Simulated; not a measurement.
# Ga2Zn2P4Ge, r2SCAN: a self-consistent calculation at fixed positions

Program: an electronic-structure code (development build), plane waves with its own PAW datasets. The cell is a crystal's, with a point defect. It was generated, and needn't be a real material.

## Input

Lengths are in Å, energies in eV and positions fractional. Keys for the starting density, mixing and convergence are left out.

```yaml
crystal:
  lattice:
    - [0.007617, 5.625715, -0.052493]
    - [5.633653, 0.007617, -0.034516]
    - [2.854645, 2.86839, -5.617373]
  atoms:
    - { symbol: Ga, position: [0.506363, 0.518816, 0.986154] }
    - { symbol: Ga, position: [0.250925, 0.750752, 0.523748] }
    - { symbol: Zn, position: [0.982786, 0.005565, 0.017152] }
    - { symbol: Zn, position: [0.754578, 0.256141, 0.497643] }
    - { symbol: P, position: [0.365662, 0.396008, 0.756753] }
    - { symbol: P, position: [0.611675, 0.13243, 0.236114] }
    - { symbol: P, position: [0.857183, 0.871654, 0.759425] }
    - { symbol: P, position: [0.152578, 0.637764, 0.249662] }
    - { symbol: Ge, position: [0.011592, 0.44145, 0.058488] }
kpoints:
  mp_grid: { grid: [4, 4, 3], shift: [0.5, 0.5, 0.5] }
magnetization:
  spin_polarized: false
scf:
  occupations: { method: fermi_dirac, width: 0.0128 }
  lower_state_search: "off"
hamiltonian:
  pseudopotentials: { kind: paw }
  xc: r2scan
basis:
  ecutwfc: 500
```

## Result

- Free energy: -21571.4392 eV per cell, -2396.8266 eV per atom (its zero depends on the PAW datasets)
- Energy extrapolated to zero smearing: -21571.4390 eV per cell
- Valence electrons: 84
- k-points at the start of the run: 24
- Spin: not polarised

Electrons near each atom are the smooth valence density's integral over a sphere (radii in Å: Ga 1.40, Zn 1.40, P 1.39, Ge 1.40). The spheres may overlap, only waves up to 11 Å⁻¹ are summed, and the values aren't ionic charges.

| Atom | Electrons |
|---|---|
| Ga 1 | 12.39 |
| Ga 2 | 12.19 |
| Zn 3 | 11.38 |
| Zn 4 | 11.29 |
| P 5 | 4.77 |
| P 6 | 4.72 |
| P 7 | 4.61 |
| P 8 | 4.63 |
| Ge 9 | 13.30 |

Long-wave Fourier components of the smooth valence density, as its integral over the cell times exp(-iG·r), in electrons:

| h k l | d, Å | Re | Im |
|---|---|---|---|
| 0 0 1 | 5.573 | 12.2 | -2.96 |
| 1 0 1 | 5.060 | 10.6 | -4.16 |
| 0 1 1 | 5.053 | -14.4 | -2.33 |
| 0 1 0 | 5.003 | -12.4 | -2.03 |
| 1 0 0 | 4.985 | 10.5 | -0.52 |
| 1 1 1 | 3.986 | -10.9 | 1.64 |
| 1 -1 0 | 3.975 | -10.1 | 7.47 |
| 1 1 2 | 3.276 | 26.5 | -8.52 |
| 1 -1 1 | 3.243 | 28.5 | 16.3 |
| 1 -1 -1 | 3.229 | 26.6 | -4.16 |
| 1 1 0 | 3.209 | 26.8 | 3.84 |
| 1 0 2 | 3.127 | 4.06 | -8.94 |
| 0 1 2 | 3.119 | -7.46 | 0.61 |
| 0 1 -1 | 3.084 | -5.66 | -4.45 |

This state isn't known to be the ground state.
